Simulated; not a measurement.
# As2Cs2H4O7F, PBE: a self-consistent calculation at fixed positions

Program: an electronic-structure code (development build), plane waves with its own PAW datasets. The cell is a crystal's, with a point defect. It was generated, and needn't be a real material.

## Input

Lengths are in Å, energies in eV and positions fractional. Keys for the starting density, mixing and convergence are left out.

```yaml
crystal:
  lattice:
    - [-0.012964, 5.521932, 3.924703]
    - [0.009362, -5.530905, 3.937361]
    - [5.764961, -0.007092, -3.933668]
  atoms:
    - { symbol: As, position: [0.983423, 0.983305, 0.982995] }
    - { symbol: As, position: [0.742309, 0.236854, 0.49284] }
    - { symbol: Cs, position: [0.474455, 0.467657, 0.991149] }
    - { symbol: Cs, position: [0.239763, 0.741498, 0.510596] }
    - { symbol: H, position: [0.998009, 0.638007, 0.919505] }
    - { symbol: H, position: [0.704167, 0.090827, 0.075627] }
    - { symbol: H, position: [0.834405, 0.986838, 0.581931] }
    - { symbol: H, position: [0.398732, 0.27129, 0.417908] }
    - { symbol: O, position: [0.213007, 0.268527, 0.240913] }
    - { symbol: O, position: [0.012904, 0.974083, 0.763319] }
    - { symbol: O, position: [0.737538, 0.298184, 0.268993] }
    - { symbol: O, position: [0.005231, 0.459396, 0.719171] }
    - { symbol: O, position: [0.042078, 0.800316, 0.057686] }
    - { symbol: O, position: [0.730955, 0.979126, 0.964572] }
    - { symbol: F, position: [0.698752, 0.984561, 0.431276] }
    - { symbol: O, position: [0.52464, 0.2594, 0.542488] }
kpoints:
  mp_grid: { grid: [3, 3, 3], shift: [0.0, 0.5, 0.0] }
magnetization:
  spin_polarized: false
scf:
  occupations: { method: fermi_dirac }
  lower_state_search: "off"
hamiltonian:
  pseudopotentials: { kind: paw }
  xc: pbe
basis:
  ecutwfc: 420
```

## Result

- Free energy: -25892.4654 eV per cell, -1618.2791 eV per atom (its zero depends on the PAW datasets)
- Energy extrapolated to zero smearing: -25892.4246 eV per cell
- Valence electrons: 101
- k-points at the start of the run: 14
- Spin: not polarised

Electrons near each atom are the smooth valence density's integral over a sphere (radii in Å: As 1.40, Cs 1.40, H 0.66, O 0.95, F 0.96). The spheres may overlap, only waves up to 11 Å⁻¹ are summed, and the values aren't ionic charges.

| Atom | Electrons |
|---|---|
| As 1 | 17.25 |
| As 2 | 17.85 |
| Cs 3 | 6.70 |
| Cs 4 | 6.70 |
| H 5 | 0.84 |
| H 6 | 0.98 |
| H 7 | 0.69 |
| H 8 | 0.92 |
| O 9 | 5.68 |
| O 10 | 5.86 |
| O 11 | 5.73 |
| O 12 | 5.78 |
| O 13 | 5.99 |
| O 14 | 5.99 |
| F 15 | 7.07 |
| O 16 | 5.96 |

Long-wave Fourier components of the smooth valence density, as its integral over the cell times exp(-iG·r), in electrons:

| h k l | d, Å | Re | Im |
|---|---|---|---|
| 0 0 1 | 5.763 | -1.58 | -0.55 |
| 0 1 0 | 5.608 | 19.1 | -17.5 |
| 1 0 -1 | 5.602 | 16.4 | -18.6 |
| 0 1 -1 | 5.601 | 17.7 | 17.3 |
| 1 0 0 | 5.588 | 15.9 | 18.2 |
| 1 -1 0 | 5.526 | -1.63 | 0.83 |
| 1 -1 -1 | 3.997 | 34.4 | -2.69 |
| 1 -1 1 | 3.981 | 35.2 | 1.25 |
| 1 1 -1 | 3.931 | 2.33 | -0.13 |
| 1 0 -2 | 3.299 | 2.86 | 17.3 |
| 0 1 1 | 3.298 | 0.98 | 18.2 |
| 0 1 -2 | 3.294 | 16.8 | -5.12 |
| 1 0 1 | 3.290 | 18.4 | -0.73 |
| 1 1 -2 | 3.249 | 28.1 | 20.7 |

This state isn't known to be the ground state.
